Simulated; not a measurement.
# In8Ni2La2, r2SCAN: a self-consistent calculation at fixed positions

Program: an electronic-structure code (development build), plane waves with its own PAW datasets. The cell is strained, with displaced atoms. It was generated, and needn't be a real material.

## Input

Lengths are in Å, energies in eV and positions fractional. Keys for the starting density, mixing and convergence are left out.

```yaml
crystal:
  lattice:
    - [4.49772, -0.062197, 0.032556]
    - [2.366087, -8.271476, 0.033496]
    - [-0.052451, 0.014718, -7.108096]
  atoms:
    - { symbol: In, position: [0.516549, 0.97938, 0.999772] }
    - { symbol: In, position: [0.589999, 0.989717, 0.486081] }
    - { symbol: Ni, position: [0.756164, 0.480984, 0.753986] }
    - { symbol: Ni, position: [0.18673, 0.530039, 0.24576] }
    - { symbol: In, position: [0.367789, 0.364927, 0.982225] }
    - { symbol: In, position: [0.668165, 0.612306, 0.446187] }
    - { symbol: In, position: [0.6827, 0.632201, 0.086492] }
    - { symbol: In, position: [0.374177, 0.398465, 0.583669] }
    - { symbol: La, position: [0.093828, 0.788502, 0.696047] }
    - { symbol: La, position: [0.878085, 0.271381, 0.258774] }
    - { symbol: In, position: [0.949391, 0.144507, 0.746631] }
    - { symbol: In, position: [0.106298, 0.815151, 0.246733] }
kpoints:
  mp_grid: { grid: [4, 3, 3], shift: [0.0, 0.0, 0.5] }
magnetization:
  spin_polarized: false
scf:
  occupations: { method: fermi_dirac }
  lower_state_search: "off"
hamiltonian:
  pseudopotentials: { kind: paw }
  xc: r2scan
basis:
  ecutwfc: 500
```

## Result

- Free energy: -69116.7044 eV per cell, -5759.7254 eV per atom (its zero depends on the PAW datasets)
- Energy extrapolated to zero smearing: -69116.6351 eV per cell
- Valence electrons: 162
- k-points at the start of the run: 19
- Spin: not polarised

Electrons near each atom are the smooth valence density's integral over a sphere (radii in Å: In 1.40, Ni 1.38, La 1.40). The spheres may overlap, only waves up to 11 Å⁻¹ are summed, and the values aren't ionic charges.

| Atom | Electrons |
|---|---|
| In 1 | 11.46 |
| In 2 | 11.56 |
| Ni 3 | 17.75 |
| Ni 4 | 18.07 |
| In 5 | 11.68 |
| In 6 | 11.85 |
| In 7 | 11.76 |
| In 8 | 11.71 |
| La 9 | 8.32 |
| La 10 | 8.27 |
| In 11 | 11.53 |
| In 12 | 11.67 |

Long-wave Fourier components of the smooth valence density, as its integral over the cell times exp(-iG·r), in electrons:

| h k l | d, Å | Re | Im |
|---|---|---|---|
| 0 1 0 | 8.238 | -31.9 | 5.32 |
| 0 0 1 | 7.107 | -2.09 | -4.19 |
| 0 1 -1 | 5.392 | -18.7 | -8.62 |
| 0 1 1 | 5.371 | 19.5 | 2.12 |
| 1 1 0 | 4.369 | -0.45 | 3.36 |
| 1 0 0 | 4.307 | -6.62 | 8.57 |
| 0 2 0 | 4.119 | 30.2 | 3.58 |
| 1 1 -1 | 3.747 | -25.0 | -11.0 |
| 1 0 -1 | 3.705 | 16.9 | -1.41 |
| 1 1 1 | 3.697 | 12.7 | 5.23 |
| 1 0 1 | 3.663 | -21.9 | -7.80 |
| 0 2 -1 | 3.570 | 4.38 | -2.99 |
| 0 2 1 | 3.558 | -10.3 | 7.97 |
| 0 0 2 | 3.554 | -15.1 | -9.82 |

This state isn't known to be the ground state.
